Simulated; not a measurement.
# Re2, r2SCAN: a self-consistent calculation at fixed positions

Program: an electronic-structure code (development build), plane waves with its own PAW datasets. The cell matches entry 2104028 of the Crystallography Open Database, at 0.975 times its volume per atom.

## Input

Lengths are in Å, energies in eV and positions fractional. Keys for the starting density, mixing and convergence are left out.

```yaml
crystal:
  lattice:
    - [2.58086476, 0.0, 0.0]
    - [-1.29043238, 2.2350969, 0.0]
    - [0.0, 0.0, 4.12676596]
  atoms:
    - { symbol: Re, position: [0.33333, 0.66667, 0.25] }
    - { symbol: Re, position: [0.66666, 0.33333, 0.75] }
kpoints:
  mp_grid: { grid: [8, 8, 4], shift: [0.0, 0.0, 0.5] }
magnetization:
  spin_polarized: false
scf:
  occupations: { method: fermi_dirac }
hamiltonian:
  pseudopotentials: { kind: paw }
  xc: r2scan
basis:
  ecutwfc: 500
```

## Result

- Free energy: -21759.7769 eV per cell, -10879.8884 eV per atom (its zero depends on the PAW datasets)
- Energy extrapolated to zero smearing: -21759.7582 eV per cell
- Valence electrons: 30
- k-points at the start of the run: 20
- Spin: not polarised

Electrons near each atom are the smooth valence density's integral over a sphere (radii in Å: Re 1.40). The spheres may overlap, only waves up to 11 Å⁻¹ are summed, and the values aren't ionic charges.

| Atom | Electrons |
|---|---|
| Re 1 | 14.92 |
| Re 2 | 14.92 |

Long-wave Fourier components of the smooth valence density, as its integral over the cell times exp(-iG·r), in electrons:

| h k l | d, Å | Re | Im |
|---|---|---|---|
| 0 1 0 | 2.235 | -5.57 | 0.00 |
| 1 0 0 | 2.235 | -5.57 | 0.00 |
| 1 -1 0 | 2.235 | -5.57 | 0.00 |
| 0 0 2 | 2.063 | -9.66 | 0.00 |
| 0 1 1 | 1.965 | 7.61 | 0.00 |
| 0 1 -1 | 1.965 | -7.61 | 0.00 |
| 1 0 1 | 1.965 | -7.61 | 0.00 |
| 1 0 -1 | 1.965 | 7.61 | 0.00 |
| 1 -1 1 | 1.965 | 7.61 | 0.00 |
| 1 -1 -1 | 1.965 | -7.61 | 0.00 |
| 0 1 2 | 1.516 | 2.33 | 0.00 |
| 0 1 -2 | 1.516 | 2.33 | 0.00 |
| 1 0 2 | 1.516 | 2.33 | 0.00 |
| 1 0 -2 | 1.516 | 2.33 | 0.00 |

This state isn't known to be the ground state.
